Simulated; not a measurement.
# Bi2Co4O4, a composed functional: a self-consistent calculation at fixed positions

Program: an electronic-structure code (development build), plane waves with its own PAW datasets. The cell is a known structure type with other elements put in, at an estimated volume. It was generated, and needn't be a real material.

## Input

Lengths are in Å, energies in eV and positions fractional. Keys for the starting density, mixing and convergence are left out.

```yaml
crystal:
  lattice:
    - [0.0, 5.99944812, 0.0]
    - [5.47702382, 0.0, 0.0]
    - [2.73851191, 2.99972356, -4.44308117]
  atoms:
    - { symbol: Bi, position: [0.359, 0.109, 0.782] }
    - { symbol: Bi, position: [0.641, 0.891, 0.218] }
    - { symbol: Co, position: [0.5, 0.5, 0.0] }
    - { symbol: Co, position: [0.0, 0.5, 0.0] }
    - { symbol: O, position: [0.834, 0.298, 0.404] }
    - { symbol: O, position: [0.262, 0.298, 0.404] }
    - { symbol: O, position: [0.166, 0.702, 0.596] }
    - { symbol: O, position: [0.738, 0.702, 0.596] }
    - { symbol: Co, position: [0.0, 0.0, 0.5] }
    - { symbol: Co, position: [0.0, 0.5, 0.5] }
kpoints:
  mp_grid: { grid: [4, 4, 4], shift: [0.0, 0.0, 0.0] }
magnetization:
  spin_polarized: false
scf:
  occupations: { method: tetrahedron }
  lower_state_search: "off"
hamiltonian:
  pseudopotentials: { kind: paw }
  xc: { exchange: r2scan, correlation: pbe }
basis:
  ecutwfc: 500
```

## Result

- Free energy: -47610.4426 eV per cell, -4761.0443 eV per atom (its zero depends on the PAW datasets)
- Valence electrons: 122
- k-points at the start of the run: 18
- Spin: not polarised

Electrons near each atom are the smooth valence density's integral over a sphere (radii in Å: Bi 1.40, Co 1.39, O 0.95). The spheres may overlap, only waves up to 11 Å⁻¹ are summed, and the values aren't ionic charges.

| Atom | Electrons |
|---|---|
| Bi 1 | 12.59 |
| Bi 2 | 12.59 |
| Co 3 | 17.06 |
| Co 4 | 17.06 |
| O 5 | 5.78 |
| O 6 | 5.78 |
| O 7 | 5.78 |
| O 8 | 5.78 |
| Co 9 | 17.24 |
| Co 10 | 17.24 |

Long-wave Fourier components of the smooth valence density, as its integral over the cell times exp(-iG·r), in electrons:

| h k l | d, Å | Re | Im |
|---|---|---|---|
| 1 0 1 | 4.972 | -20.2 | 0.00 |
| 1 0 0 | 4.972 | 20.2 | 0.00 |
| 0 1 0 | 4.662 | -18.8 | 0.00 |
| 0 1 1 | 4.662 | -18.8 | 0.00 |
| 0 0 1 | 4.443 | -12.8 | 0.00 |
| 2 0 1 | 3.000 | 0.33 | 0.00 |
| 1 1 2 | 2.991 | 17.5 | 0.00 |
| 1 -1 1 | 2.991 | 17.5 | 0.00 |
| 1 1 0 | 2.991 | -17.5 | 0.00 |
| 1 -1 -1 | 2.991 | -17.5 | 0.00 |
| 0 2 1 | 2.739 | 30.6 | 0.00 |
| 1 0 2 | 2.656 | 37.9 | 0.00 |
| 1 0 -1 | 2.656 | -37.9 | 0.00 |
| 0 1 2 | 2.605 | -16.9 | 0.00 |

This state isn't known to be the ground state.
